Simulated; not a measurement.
# Ga4Hf4, r2SCAN: a self-consistent calculation at fixed positions

Program: an electronic-structure code (development build), plane waves with its own PAW datasets. The cell is a known structure type with other elements put in, at an estimated volume. It was generated, and needn't be a real material.

## Input

Lengths are in Å, energies in eV and positions fractional. Keys for the starting density, mixing and convergence are left out.

```yaml
crystal:
  lattice:
    - [5.259113, 0.0, 0.0]
    - [0.0, 5.259113, 0.0]
    - [0.0, 0.0, 5.259113]
  atoms:
    - { symbol: Ga, position: [0.845, 0.845, 0.845] }
    - { symbol: Ga, position: [0.655, 0.155, 0.345] }
    - { symbol: Ga, position: [0.345, 0.655, 0.155] }
    - { symbol: Ga, position: [0.155, 0.345, 0.655] }
    - { symbol: Hf, position: [0.155, 0.155, 0.155] }
    - { symbol: Hf, position: [0.345, 0.845, 0.655] }
    - { symbol: Hf, position: [0.655, 0.345, 0.845] }
    - { symbol: Hf, position: [0.845, 0.655, 0.345] }
kpoints:
  mp_grid: { grid: [4, 4, 4], shift: [0.5, 0.5, 0.5] }
magnetization:
  spin_polarized: false
scf:
  occupations: { method: methfessel_paxton, width: 0.011 }
  lower_state_search: "off"
hamiltonian:
  pseudopotentials: { kind: paw }
  xc: r2scan
basis:
  ecutwfc: 500
```

## Result

- Free energy: -78095.2527 eV per cell, -9761.9066 eV per atom (its zero depends on the PAW datasets)
- Energy extrapolated to zero smearing: -78095.2525 eV per cell
- Valence electrons: 156
- k-points at the start of the run: 4
- Spin: not polarised

Electrons near each atom are the smooth valence density's integral over a sphere (radii in Å: Ga 1.40, Hf 1.40). The spheres may overlap, only waves up to 11 Å⁻¹ are summed, and the values aren't ionic charges.

| Atom | Electrons |
|---|---|
| Ga 1 | 12.28 |
| Ga 2 | 12.28 |
| Ga 3 | 12.28 |
| Ga 4 | 12.28 |
| Hf 5 | 24.00 |
| Hf 6 | 24.00 |
| Hf 7 | 24.00 |
| Hf 8 | 24.00 |

Long-wave Fourier components of the smooth valence density, as its integral over the cell times exp(-iG·r), in electrons:

| h k l | d, Å | Re | Im |
|---|---|---|---|
| 0 1 1 | 3.719 | 0.00 | -17.8 |
| 0 1 -1 | 3.719 | 0.00 | -17.8 |
| 1 0 1 | 3.719 | 0.00 | -17.8 |
| 1 0 -1 | 3.719 | 0.00 | 17.8 |
| 1 1 0 | 3.719 | 0.00 | -17.8 |
| 1 -1 0 | 3.719 | 0.00 | -17.8 |
| 1 1 1 | 3.036 | 18.9 | 18.7 |
| 1 1 -1 | 3.036 | 18.9 | -18.7 |
| 1 -1 1 | 3.036 | 18.9 | -18.7 |
| 1 -1 -1 | 3.036 | 18.9 | 18.7 |
| 0 0 2 | 2.630 | -35.5 | 0.00 |
| 0 2 0 | 2.630 | -35.5 | 0.00 |
| 2 0 0 | 2.630 | -35.5 | 0.00 |
| 0 1 2 | 2.352 | 0.00 | -13.6 |

This state isn't known to be the ground state.
